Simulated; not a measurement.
# Cd2Ca2Pb2, PBE: a self-consistent calculation at fixed positions

Program: an electronic-structure code (development build), plane waves with its own PAW datasets. The cell is a known structure type with other elements put in, then strained and with its atoms displaced. It was generated, and needn't be a real material.

## Input

Lengths are in Å, energies in eV and positions fractional. Keys for the starting density, mixing and convergence are left out.

```yaml
crystal:
  lattice:
    - [4.85892, 0.012613, -0.034187]
    - [-2.418537, 4.203235, 0.043599]
    - [-0.051305, 0.04593, 7.367119]
  atoms:
    - { symbol: Cd, position: [0.312799, 0.718767, 0.270805] }
    - { symbol: Cd, position: [0.692477, 0.363321, 0.781667] }
    - { symbol: Ca, position: [0.928263, 0.881085, 0.993127] }
    - { symbol: Ca, position: [0.918978, 0.998484, 0.479846] }
    - { symbol: Pb, position: [0.311537, 0.702266, 0.688981] }
    - { symbol: Pb, position: [0.756378, 0.350533, 0.197413] }
kpoints:
  mp_grid: { grid: [4, 4, 3], shift: [0.0, 0.5, 0.5] }
magnetization:
  spin_polarized: false
scf:
  occupations: { method: fermi_dirac }
  lower_state_search: "off"
hamiltonian:
  pseudopotentials: { kind: paw }
  xc: pbe
basis:
  ecutwfc: 420
```

## Result

- Free energy: -43955.1832 eV per cell, -7325.8639 eV per atom (its zero depends on the PAW datasets)
- Energy extrapolated to zero smearing: -43955.1656 eV per cell
- Valence electrons: 88
- k-points at the start of the run: 24
- Spin: not polarised

Electrons near each atom are the smooth valence density's integral over a sphere (radii in Å: Cd 1.40, Ca 1.40, Pb 1.40). The spheres may overlap, only waves up to 11 Å⁻¹ are summed, and the values aren't ionic charges.

| Atom | Electrons |
|---|---|
| Cd 1 | 19.01 |
| Cd 2 | 18.90 |
| Ca 3 | 8.63 |
| Ca 4 | 8.53 |
| Pb 5 | 12.24 |
| Pb 6 | 12.40 |

Long-wave Fourier components of the smooth valence density, as the integral over the cell of the density times exp(-iG·r), in electrons:

| h k l | d, Å | Re | Im |
|---|---|---|---|
| 0 0 1 | 7.366 | 0.70 | -1.17 |
| 1 0 0 | 4.218 | -2.74 | 7.55 |
| 0 1 0 | 4.209 | -10.3 | 9.99 |
| 1 -1 0 | 4.198 | -24.0 | -3.10 |
| 0 0 2 | 3.683 | -29.5 | 0.15 |
| 1 -1 -1 | 3.677 | -10.8 | -18.1 |
| 0 1 1 | 3.675 | 6.77 | -10.3 |
| 1 0 -1 | 3.670 | 12.5 | 13.9 |
| 1 0 1 | 3.651 | -9.74 | 6.95 |
| 0 1 -1 | 3.635 | -14.8 | -0.62 |
| 1 -1 1 | 3.619 | 12.7 | -6.97 |
| 1 -1 -2 | 2.794 | 31.0 | 0.58 |
| 0 1 2 | 2.789 | 25.0 | 1.76 |
| 1 0 -2 | 2.782 | 22.2 | 4.11 |

This state isn't known to be the ground state.
